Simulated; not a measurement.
# Tm2Cu2Se8, a composed functional: a self-consistent calculation at fixed positions

Program: an electronic-structure code (development build), plane waves with its own PAW datasets. The cell is a known structure type with other elements put in, then strained and with its atoms displaced. It was generated, and needn't be a real material.

## Input

Lengths are in Å, energies in eV and positions fractional. Keys for the starting density, mixing and convergence are left out.

```yaml
crystal:
  lattice:
    - [0.067974, 6.297534, 0.119327]
    - [6.376206, 0.067974, -0.027966]
    - [3.249174, 3.067189, -6.263672]
  atoms:
    - { symbol: Tm, position: [0.239886, 0.263767, 0.494847] }
    - { symbol: Tm, position: [0.743146, 0.763556, 0.507939] }
    - { symbol: Cu, position: [0.507649, 0.004294, 0.00186] }
    - { symbol: Cu, position: [0.00142, 0.495499, 0.012238] }
    - { symbol: Se, position: [0.804947, 0.314582, 0.746955] }
    - { symbol: Se, position: [0.306144, 0.4245, 0.744051] }
    - { symbol: Se, position: [0.437201, 0.951502, 0.742264] }
    - { symbol: Se, position: [0.939001, 0.800281, 0.745298] }
    - { symbol: Se, position: [0.707867, 0.5534, 0.249092] }
    - { symbol: Se, position: [0.185169, 0.685419, 0.251397] }
    - { symbol: Se, position: [0.063171, 0.198944, 0.245968] }
    - { symbol: Se, position: [0.557225, 0.04981, 0.249266] }
kpoints:
  mp_grid: { grid: [3, 3, 3], shift: [0.0, 0.5, 0.5] }
magnetization:
  spin_polarized: false
scf:
  occupations: { method: methfessel_paxton, width: 0.153 }
  lower_state_search: "off"
hamiltonian:
  pseudopotentials: { kind: paw }
  xc: { exchange: { rpbe: 0.86, rpw86: 0.14 }, correlation: lda }
basis:
  ecutwfc: 420
```

## Result

- Free energy: -83493.4379 eV per cell, -6957.7865 eV per atom (its zero depends on the PAW datasets)
- Energy extrapolated to zero smearing: -83493.4528 eV per cell
- Valence electrons: 212
- k-points at the start of the run: 14
- Spin: not polarised

Electrons near each atom are the smooth valence density's integral over a sphere (radii in Å: Tm 1.40, Cu 1.40, Se 1.40). The spheres may overlap, only waves up to 11 Å⁻¹ are summed, and the values aren't ionic charges.

| Atom | Electrons |
|---|---|
| Tm 1 | 21.07 |
| Tm 2 | 21.06 |
| Cu 3 | 18.92 |
| Cu 4 | 19.12 |
| Se 5 | 15.07 |
| Se 6 | 15.04 |
| Se 7 | 15.07 |
| Se 8 | 15.08 |
| Se 9 | 15.08 |
| Se 10 | 15.07 |
| Se 11 | 15.21 |
| Se 12 | 15.16 |

Long-wave Fourier components of the smooth valence density, as its integral over the cell times exp(-iG·r), in electrons:

| h k l | d, Å | Re | Im |
|---|---|---|---|
| 0 0 1 | 6.306 | -7.53 | -1.22 |
| 1 0 0 | 5.717 | 2.10 | 0.76 |
| 0 1 1 | 5.711 | -0.02 | 0.51 |
| 0 1 0 | 5.668 | -1.31 | -2.84 |
| 1 0 1 | 5.549 | -1.29 | -1.83 |
| 1 1 1 | 4.528 | -12.5 | 0.32 |
| 1 -1 0 | 4.431 | -14.2 | 2.71 |
| 1 1 0 | 3.714 | -72.2 | 2.28 |
| 1 -1 -1 | 3.683 | -68.0 | -7.45 |
| 1 1 2 | 3.643 | -60.3 | 6.17 |
| 1 -1 1 | 3.571 | -62.0 | -0.04 |
| 1 0 -1 | 3.558 | 1.28 | 3.53 |
| 0 1 2 | 3.525 | 3.41 | 1.87 |
| 0 1 -1 | 3.495 | 0.12 | -3.07 |

This state isn't known to be the ground state.
